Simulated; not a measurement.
# AgCuNa2Te2, r2SCAN: a self-consistent calculation at fixed positions

Program: an electronic-structure code (development build), plane waves with its own PAW datasets. The cell is a crystal's, with a point defect. It was generated, and needn't be a real material.

## Input

Lengths are in Å, energies in eV and positions fractional. Keys for the starting density, mixing and convergence are left out.

```yaml
crystal:
  lattice:
    - [4.448756, -0.048836, -0.054218]
    - [-0.048836, 4.502137, 0.082409]
    - [-0.088012, 0.133773, 7.288676]
  atoms:
    - { symbol: Ag, position: [0.776283, 0.25976, 0.502752] }
    - { symbol: Cu, position: [0.238957, 0.753225, 0.503834], spin: 1.0 }
    - { symbol: Na, position: [0.243104, 0.249586, 0.164336] }
    - { symbol: Na, position: [0.754762, 0.737875, 0.8347] }
    - { symbol: Te, position: [0.253339, 0.255899, 0.720887] }
    - { symbol: Te, position: [0.744161, 0.766234, 0.278492] }
kpoints:
  mp_grid: { grid: [4, 4, 3], shift: [0.0, 0.5, 0.0] }
magnetization:
  spin_polarized: true
scf:
  occupations: { method: fermi_dirac, width: 0.0108 }
hamiltonian:
  pseudopotentials: { kind: paw }
  xc: r2scan
basis:
  ecutwfc: 500
```

## Result

- Free energy: -31205.4625 eV per cell, -5200.9104 eV per atom (its zero depends on the PAW datasets)
- Energy extrapolated to zero smearing: -31205.4625 eV per cell
- Valence electrons: 88
- k-points at the start of the run: 24
- Spin: collinear, with every site's spin moment under 0.01 μB

Electrons near each atom are the smooth valence density's integral over a sphere (radii in Å: Ag 1.40, Cu 1.40, Na 1.40, Te 1.40). The spheres may overlap, only waves up to 11 Å⁻¹ are summed, and the values aren't ionic charges.

| Atom | Electrons |
|---|---|
| Ag 1 | 18.18 |
| Cu 2 | 18.35 |
| Na 3 | 8.21 |
| Na 4 | 8.22 |
| Te 5 | 14.24 |
| Te 6 | 14.22 |

Long-wave Fourier components of the smooth valence density, as its integral over the cell times exp(-iG·r), in electrons:

| h k l | d, Å | Re | Im |
|---|---|---|---|
| 0 0 1 | 7.284 | -32.3 | 0.75 |
| 0 1 0 | 4.499 | -0.36 | 1.02 |
| 1 0 0 | 4.447 | 3.56 | -1.26 |
| 0 1 1 | 3.891 | 10.0 | -3.44 |
| 1 0 -1 | 3.836 | -13.2 | 1.38 |
| 0 1 -1 | 3.767 | -9.31 | 0.60 |
| 1 0 1 | 3.756 | 6.67 | 1.74 |
| 0 0 2 | 3.642 | 2.52 | -1.38 |
| 1 -1 0 | 3.197 | 5.24 | 1.12 |
| 1 1 0 | 3.130 | -5.37 | -1.62 |
| 1 -1 -1 | 2.974 | 28.5 | 0.02 |
| 1 1 1 | 2.885 | -29.6 | 2.09 |
| 1 -1 1 | 2.882 | 31.9 | -0.94 |
| 0 1 2 | 2.882 | -18.3 | 2.01 |

This state isn't known to be the ground state.
